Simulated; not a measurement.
# H2F4Na2, r2SCAN: a self-consistent calculation at fixed positions

Program: an electronic-structure code (development build), plane waves with its own PAW datasets. The cell is strained, with displaced atoms. It was generated, and needn't be a real material.

## Input

Lengths are in Å, energies in eV and positions fractional. Keys for the starting density, mixing and convergence are left out.

```yaml
crystal:
  lattice:
    - [5.350314, 3.040784, -0.024644]
    - [-1.807305, 3.082123, 0.006658]
    - [-0.008715, -2.049635, 4.698844]
  atoms:
    - { symbol: H, position: [0.24713, 0.729966, 0.488011] }
    - { symbol: H, position: [0.751334, 0.232748, 0.495417] }
    - { symbol: F, position: [0.206294, 0.625603, 0.245674] }
    - { symbol: F, position: [0.703587, 0.12323, 0.252427] }
    - { symbol: F, position: [0.284793, 0.869878, 0.742204] }
    - { symbol: F, position: [0.797001, 0.369262, 0.751727] }
    - { symbol: Na, position: [0.009751, 0.999553, 0.008379] }
    - { symbol: Na, position: [0.501198, 0.492261, 0.999644] }
kpoints:
  mp_grid: { grid: [3, 5, 4], shift: [0.0, 0.5, 0.5] }
magnetization:
  spin_polarized: false
scf:
  occupations: { method: cold, width: 0.1006 }
  lower_state_search: "off"
hamiltonian:
  pseudopotentials: { kind: paw }
  xc: r2scan
basis:
  ecutwfc: 500
```

## Result

- Free energy: -6255.4625 eV per cell, -781.9328 eV per atom (its zero depends on the PAW datasets)
- Energy extrapolated to zero smearing: -6255.4625 eV per cell
- Valence electrons: 48
- k-points at the start of the run: 30
- Spin: not polarised

Electrons near each atom are the smooth valence density's integral over a sphere (radii in Å: H 0.66, F 0.96, Na 1.40). The spheres may overlap, only waves up to 11 Å⁻¹ are summed, and the values aren't ionic charges.

| Atom | Electrons |
|---|---|
| H 1 | 0.83 |
| H 2 | 0.82 |
| F 3 | 6.80 |
| F 4 | 6.79 |
| F 5 | 6.77 |
| F 6 | 6.77 |
| Na 7 | 8.31 |
| Na 8 | 8.29 |

Long-wave Fourier components of the smooth valence density, as its integral over the cell times exp(-iG·r), in electrons:

| h k l | d, Å | Re | Im |
|---|---|---|---|
| 1 0 0 | 6.002 | 0.40 | -0.59 |
| 0 0 1 | 4.698 | 13.8 | -0.41 |
| 1 0 -1 | 4.173 | 0.09 | -0.46 |
| 1 0 1 | 3.357 | 0.15 | -0.12 |
| 0 1 0 | 3.343 | 0.08 | -0.27 |
| 0 1 -1 | 3.335 | -0.52 | 0.03 |
| 1 -1 0 | 3.040 | -7.09 | -0.60 |
| 1 1 -1 | 3.002 | -6.73 | -0.23 |
| 2 0 0 | 3.001 | -6.57 | -1.43 |
| 1 -1 1 | 2.836 | 24.2 | -1.07 |
| 2 0 -1 | 2.828 | 25.0 | -0.44 |
| 1 1 0 | 2.815 | 24.6 | 0.32 |
| 1 0 -2 | 2.372 | 0.64 | 0.42 |
| 0 1 1 | 2.359 | -0.25 | -0.70 |

This state isn't known to be the ground state.
